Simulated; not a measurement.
# Zn4C6Li2H2, r2SCAN: a self-consistent calculation at fixed positions

Program: an electronic-structure code (development build), plane waves with its own PAW datasets. The cell is a known structure type with other elements put in, at an estimated volume. It was generated, and needn't be a real material.

## Input

Lengths are in Å, energies in eV and positions fractional. Keys for the starting density, mixing and convergence are left out.

```yaml
crystal:
  lattice:
    - [6.206743, 0.0, 0.0]
    - [0.0, 6.206743, 0.0]
    - [0.0, 0.0, 3.412635]
  atoms:
    - { symbol: Zn, position: [0.18142, 0.68142, 0.5] }
    - { symbol: Zn, position: [0.31858, 0.18142, 0.5] }
    - { symbol: Zn, position: [0.81858, 0.31858, 0.5] }
    - { symbol: Zn, position: [0.68142, 0.81858, 0.5] }
    - { symbol: C, position: [0.63735, 0.13735, 0.0] }
    - { symbol: C, position: [0.86265, 0.63735, 0.0] }
    - { symbol: C, position: [0.36265, 0.86265, 0.0] }
    - { symbol: C, position: [0.13735, 0.36265, 0.0] }
    - { symbol: C, position: [0.0, 0.5, 0.0] }
    - { symbol: C, position: [0.5, 0.0, 0.0] }
    - { symbol: Li, position: [0.0, 0.0, 0.0] }
    - { symbol: Li, position: [0.5, 0.5, 0.0] }
    - { symbol: H, position: [0.0, 0.0, 0.5] }
    - { symbol: H, position: [0.5, 0.5, 0.5] }
kpoints:
  mp_grid: { grid: [3, 3, 5], shift: [0.0, 0.0, 0.0] }
magnetization:
  spin_polarized: false
scf:
  occupations: { method: fermi_dirac }
  lower_state_search: "off"
hamiltonian:
  pseudopotentials: { kind: paw }
  xc: r2scan
basis:
  ecutwfc: 500
```

## Result

- Free energy: -15242.3740 eV per cell, -1088.7410 eV per atom (its zero depends on the PAW datasets)
- Energy extrapolated to zero smearing: -15242.3191 eV per cell
- Valence electrons: 80
- k-points at the start of the run: 9
- Spin: not polarised

Electrons near each atom are the smooth valence density's integral over a sphere (radii in Å: Zn 1.40, C 1.06, Li 1.40, H 0.66). The spheres may overlap, only waves up to 11 Å⁻¹ are summed, and the values aren't ionic charges.

| Atom | Electrons |
|---|---|
| Zn 1 | 11.11 |
| Zn 2 | 11.11 |
| Zn 3 | 11.11 |
| Zn 4 | 11.11 |
| C 5 | 4.46 |
| C 6 | 4.46 |
| C 7 | 4.46 |
| C 8 | 4.46 |
| C 9 | 5.32 |
| C 10 | 5.32 |
| Li 11 | 3.12 |
| Li 12 | 3.12 |
| H 13 | 0.68 |
| H 14 | 0.68 |

Long-wave Fourier components of the smooth valence density, as its integral over the cell times exp(-iG·r), in electrons:

| h k l | d, Å | Re | Im |
|---|---|---|---|
| 1 1 0 | 4.389 | -11.8 | 0.00 |
| 1 -1 0 | 4.389 | -11.8 | 0.00 |
| 0 0 1 | 3.413 | -17.0 | 0.00 |
| 0 2 0 | 3.103 | -14.0 | 0.00 |
| 2 0 0 | 3.103 | -14.0 | 0.00 |
| 1 2 0 | 2.776 | -15.4 | 0.00 |
| 1 -2 0 | 2.776 | 15.4 | 0.00 |
| 2 1 0 | 2.776 | 15.4 | 0.00 |
| 2 -1 0 | 2.776 | -15.4 | 0.00 |
| 1 1 1 | 2.694 | -0.14 | 0.00 |
| 1 1 -1 | 2.694 | -0.14 | 0.00 |
| 1 -1 1 | 2.694 | -0.14 | 0.00 |
| 1 -1 -1 | 2.694 | -0.14 | 0.00 |
| 0 2 1 | 2.296 | 22.9 | 0.00 |

This state isn't known to be the ground state.
